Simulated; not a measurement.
# Ti2O4, r2SCAN: a self-consistent calculation at fixed positions

Program: an electronic-structure code (development build), plane waves with its own PAW datasets. The cell matches entry 1530151 of the Crystallography Open Database, at 1.000 times its volume per atom.

## Input

Lengths are in Å, energies in eV and positions fractional. Keys for the starting density, mixing and convergence are left out.

```yaml
crystal:
  lattice:
    - [-1.89, 1.89, 4.755]
    - [1.89, -1.89, 4.755]
    - [1.89, 1.89, -4.755]
  atoms:
    - { symbol: Ti, position: [0.0, 0.0, 0.0] }
    - { symbol: Ti, position: [0.75, 0.25, 0.5] }
    - { symbol: O, position: [0.1775, 0.1775, 0.0] }
    - { symbol: O, position: [0.9275, 0.4275, 0.5] }
    - { symbol: O, position: [0.5725, 0.0725, 0.5] }
    - { symbol: O, position: [0.8225, 0.8225, 0.0] }
kpoints:
  mp_grid: { grid: [5, 5, 7], shift: [0.0, 0.0, 0.5] }
magnetization:
  spin_polarized: false
scf:
  occupations: { method: fermi_dirac }
  lower_state_search: "off"
hamiltonian:
  pseudopotentials: { kind: paw }
  xc: r2scan
basis:
  ecutwfc: 500
```

## Result

- Free energy: -7287.9943 eV per cell, -1214.6657 eV per atom (its zero depends on the PAW datasets)
- Energy extrapolated to zero smearing: -7287.9943 eV per cell
- Valence electrons: 48
- k-points at the start of the run: 54
- Spin: not polarised

Electrons near each atom are the smooth valence density's integral over a sphere (radii in Å: Ti 1.40, O 0.95). The spheres may overlap, only waves up to 11 Å⁻¹ are summed, and the values aren't ionic charges.

| Atom | Electrons |
|---|---|
| Ti 1 | 13.00 |
| Ti 2 | 13.00 |
| O 3 | 5.94 |
| O 4 | 5.94 |
| O 5 | 5.94 |
| O 6 | 5.94 |

Long-wave Fourier components of the smooth valence density, as its integral over the cell times exp(-iG·r), in electrons:

| h k l | d, Å | Re | Im |
|---|---|---|---|
| 1 0 -1 | 3.513 | 12.3 | -12.3 |
| 0 1 0 | 3.513 | 12.3 | -12.3 |
| 0 1 -1 | 3.513 | 12.3 | 12.3 |
| 1 0 0 | 3.513 | 12.3 | 12.3 |
| 2 1 -2 | 2.429 | -1.66 | -1.66 |
| 1 2 -2 | 2.429 | -1.66 | 1.66 |
| 1 2 -1 | 2.429 | -1.66 | -1.66 |
| 2 1 -1 | 2.429 | -1.66 | 1.66 |
| 2 2 -2 | 2.377 | 7.75 | 0.00 |
| 2 0 -1 | 2.330 | 2.41 | 0.00 |
| 0 2 -1 | 2.330 | 2.41 | 0.00 |
| 1 1 0 | 2.330 | 2.41 | 0.00 |
| 1 1 -2 | 2.330 | 2.41 | 0.00 |
| 1 -1 1 | 1.890 | 20.6 | 0.00 |

This state isn't known to be the ground state.
